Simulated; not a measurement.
# LaSi2Pd2, PBE: a self-consistent calculation at fixed positions

Program: an electronic-structure code (development build), plane waves with its own PAW datasets. The cell is a known structure type with other elements put in, then strained and with its atoms displaced. It was generated, and needn't be a real material.

## Input

Lengths are in Å, energies in eV and positions fractional. Keys for the starting density, mixing and convergence are left out.

```yaml
crystal:
  lattice:
    - [0.018067, 4.241042, -0.026011]
    - [4.169692, 0.018067, 0.010676]
    - [2.08135, 2.160081, -4.954097]
  atoms:
    - { symbol: La, position: [0.987595, 0.004915, 0.009119] }
    - { symbol: Si, position: [0.387243, 0.39324, 0.224579] }
    - { symbol: Si, position: [0.589161, 0.598683, 0.788598] }
    - { symbol: Pd, position: [0.772475, 0.254339, 0.493687] }
    - { symbol: Pd, position: [0.256556, 0.744628, 0.493968] }
kpoints:
  mp_grid: { grid: [5, 5, 4], shift: [0.5, 0.0, 0.0] }
magnetization:
  spin_polarized: false
scf:
  occupations: { method: fermi_dirac }
  lower_state_search: "off"
hamiltonian:
  pseudopotentials: { kind: paw }
  xc: pbe
basis:
  ecutwfc: 420
```

## Result

- Free energy: -21471.6766 eV per cell, -4294.3353 eV per atom (its zero depends on the PAW datasets)
- Energy extrapolated to zero smearing: -21471.6354 eV per cell
- Valence electrons: 55
- k-points at the start of the run: 51
- Spin: not polarised

Electrons near each atom are the smooth valence density's integral over a sphere (radii in Å: La 1.40, Si 1.40, Pd 1.40). The spheres may overlap, only waves up to 11 Å⁻¹ are summed, and the values aren't ionic charges.

| Atom | Electrons |
|---|---|
| La 1 | 8.28 |
| Si 2 | 3.84 |
| Si 3 | 3.70 |
| Pd 4 | 17.48 |
| Pd 5 | 17.48 |

Long-wave Fourier components of the smooth valence density, as the integral over the cell of the density times exp(-iG·r), in electrons:

| h k l | d, Å | Re | Im |
|---|---|---|---|
| 0 0 1 | 4.946 | -22.0 | -1.65 |
| 1 0 1 | 3.915 | 1.61 | 0.10 |
| 1 0 0 | 3.880 | 4.07 | 0.10 |
| 0 1 0 | 3.849 | 1.87 | -0.26 |
| 0 1 1 | 3.835 | 3.69 | -0.43 |
| 1 1 1 | 2.986 | -17.0 | 1.24 |
| 1 -1 0 | 2.960 | -17.0 | 2.72 |
| 1 0 2 | 2.619 | 4.66 | -0.13 |
| 0 1 -1 | 2.593 | 4.09 | 0.08 |
| 1 0 -1 | 2.588 | 2.36 | 0.59 |
| 0 1 2 | 2.580 | 2.88 | -0.51 |
| 1 1 2 | 2.562 | 23.2 | -0.41 |
| 1 -1 1 | 2.554 | 23.2 | -0.99 |
| 1 1 0 | 2.551 | 23.2 | -1.59 |

This state isn't known to be the ground state.
